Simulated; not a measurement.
# Sc4Ce4Si4, r2SCAN: a self-consistent calculation at fixed positions

Program: an electronic-structure code (development build), plane waves with its own PAW datasets. The cell is strained, with displaced atoms. It was generated, and needn't be a real material.

## Input

Lengths are in Å, energies in eV and positions fractional. Keys for the starting density, mixing and convergence are left out.

```yaml
crystal:
  lattice:
    - [0.383634, 8.515679, -0.245077]
    - [4.44626, 0.191817, 0.005985]
    - [2.308043, 2.449934, -7.89547]
  atoms:
    - { symbol: Sc, position: [0.250345, 0.983238, 0.003969] }
    - { symbol: Sc, position: [0.743025, 0.99452, 0.00441] }
    - { symbol: Sc, position: [0.998308, 0.510382, 0.004066] }
    - { symbol: Sc, position: [0.502807, 0.509277, 0.997461] }
    - { symbol: Ce, position: [0.165572, 0.311894, 0.341043] }
    - { symbol: Ce, position: [0.661576, 0.317616, 0.344865] }
    - { symbol: Ce, position: [0.338748, 0.67628, 0.646984] }
    - { symbol: Ce, position: [0.839247, 0.673321, 0.655023] }
    - { symbol: Si, position: [0.062823, 0.125487, 0.757443] }
    - { symbol: Si, position: [0.568414, 0.120511, 0.748343] }
    - { symbol: Si, position: [0.438393, 0.875947, 0.246103] }
    - { symbol: Si, position: [0.924283, 0.886776, 0.251992] }
kpoints:
  mp_grid: { grid: [3, 4, 3], shift: [0.5, 0.0, 0.0] }
magnetization:
  spin_polarized: false
scf:
  occupations: { method: fermi_dirac }
  lower_state_search: standard
hamiltonian:
  pseudopotentials: { kind: paw }
  xc: r2scan
basis:
  ecutwfc: 500
```

## Result

- Free energy: -37483.6638 eV per cell, -3123.6386 eV per atom (its zero depends on the PAW datasets)
- Energy extrapolated to zero smearing: -37483.1383 eV per cell
- Valence electrons: 108
- k-points at the start of the run: 19
- Spin: not polarised

Electrons near each atom are the smooth valence density's integral over a sphere (radii in Å: Sc 1.40, Ce 1.40, Si 1.40). The spheres may overlap, only waves up to 11 Å⁻¹ are summed, and the values aren't ionic charges.

| Atom | Electrons |
|---|---|
| Sc 1 | 9.53 |
| Sc 2 | 9.57 |
| Sc 3 | 9.52 |
| Sc 4 | 9.54 |
| Ce 5 | 9.28 |
| Ce 6 | 9.30 |
| Ce 7 | 9.26 |
| Ce 8 | 9.27 |
| Si 9 | 3.30 |
| Si 10 | 3.31 |
| Si 11 | 3.36 |
| Si 12 | 3.33 |

Long-wave Fourier components of the smooth valence density, as its integral over the cell times exp(-iG·r), in electrons:

| h k l | d, Å | Re | Im |
|---|---|---|---|
| 1 0 0 | 8.069 | -0.74 | 0.52 |
| 0 0 1 | 7.827 | 16.8 | -1.07 |
| 1 0 1 | 6.776 | -0.23 | 0.45 |
| 1 0 -1 | 4.904 | 0.21 | 0.32 |
| 0 1 0 | 4.273 | -5.75 | 1.63 |
| 0 1 1 | 4.258 | -8.24 | 0.91 |
| 2 0 1 | 4.154 | -6.84 | -0.36 |
| 1 1 1 | 4.056 | -0.16 | -0.01 |
| 1 0 2 | 4.054 | -0.93 | -0.65 |
| 2 0 0 | 4.035 | -6.91 | -0.46 |
| 0 0 2 | 3.914 | 13.2 | -1.20 |
| 1 -1 0 | 3.780 | -0.61 | -0.09 |
| 1 1 0 | 3.772 | 0.15 | -0.28 |
| 1 -1 -1 | 3.530 | -0.94 | -0.01 |

This state isn't known to be the ground state.
